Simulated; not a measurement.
# YBaFe2O4, PBE: a self-consistent calculation at fixed positions

Program: an electronic-structure code (development build), plane waves with its own PAW datasets. The cell is a crystal's, with a point defect. It was generated, and needn't be a real material.

## Input

Lengths are in Å, energies in eV and positions fractional. Keys for the starting density, mixing and convergence are left out.

```yaml
crystal:
  lattice:
    - [4.06313, -0.016428, 0.007331]
    - [-0.016345, 3.989599, 0.063743]
    - [0.0141, 0.123223, 7.689265]
  atoms:
    - { symbol: "Y", position: [0.040722, 0.035874, 0.514434] }
    - { symbol: Ba, position: [0.005737, 0.955342, 0.98913] }
    - { symbol: Fe, position: [0.538621, 0.535742, 0.252445] }
    - { symbol: Fe, position: [0.530004, 0.53947, 0.700748] }
    - { symbol: O, position: [0.522733, 0.520925, 0.99198] }
    - { symbol: O, position: [0.434057, 0.020986, 0.27733] }
    - { symbol: O, position: [0.98107, 0.468521, 0.293698] }
    - { symbol: O, position: [0.007428, 0.47846, 0.701669] }
kpoints:
  mp_grid: { grid: [5, 5, 3], shift: [0.5, 0.5, 0.5] }
magnetization:
  spin_polarized: false
scf:
  occupations: { method: fermi_dirac }
  lower_state_search: "off"
hamiltonian:
  pseudopotentials: { kind: paw }
  xc: pbe
basis:
  ecutwfc: 420
```

## Result

- Free energy: -21031.2169 eV per cell, -2628.9021 eV per atom (its zero depends on the PAW datasets)
- Energy extrapolated to zero smearing: -21031.0010 eV per cell
- Valence electrons: 77
- k-points at the start of the run: 38
- Spin: not polarised

Electrons near each atom are the smooth valence density's integral over a sphere (radii in Å: Y 1.40, Ba 1.40, Fe 1.40, O 0.95). The spheres may overlap, only waves up to 11 Å⁻¹ are summed, and the values aren't ionic charges.

| Atom | Electrons |
|---|---|
| Y 1 | 8.77 |
| Ba 2 | 7.38 |
| Fe 3 | 15.96 |
| Fe 4 | 15.50 |
| O 5 | 5.57 |
| O 6 | 5.57 |
| O 7 | 5.61 |
| O 8 | 5.62 |

Long-wave Fourier components of the smooth valence density, as its integral over the cell times exp(-iG·r), in electrons:

| h k l | d, Å | Re | Im |
|---|---|---|---|
| 0 0 1 | 7.686 | -4.54 | -4.73 |
| 1 0 0 | 4.063 | -13.2 | 2.66 |
| 0 1 0 | 3.988 | -23.6 | 4.29 |
| 0 0 2 | 3.843 | -19.8 | -5.65 |
| 1 0 1 | 3.598 | -4.72 | 6.93 |
| 0 1 1 | 3.587 | -1.90 | -0.71 |
| 1 0 -1 | 3.586 | -4.06 | -3.68 |
| 0 1 -1 | 3.494 | 0.27 | 6.42 |
| 1 -1 0 | 2.858 | 22.0 | -1.81 |
| 1 1 0 | 2.834 | 18.6 | -15.3 |
| 0 1 2 | 2.813 | 27.0 | 3.99 |
| 1 0 2 | 2.797 | 20.3 | -0.03 |
| 1 0 -2 | 2.787 | 18.0 | -7.29 |
| 0 1 -2 | 2.724 | 23.4 | -8.99 |

This state isn't known to be the ground state.
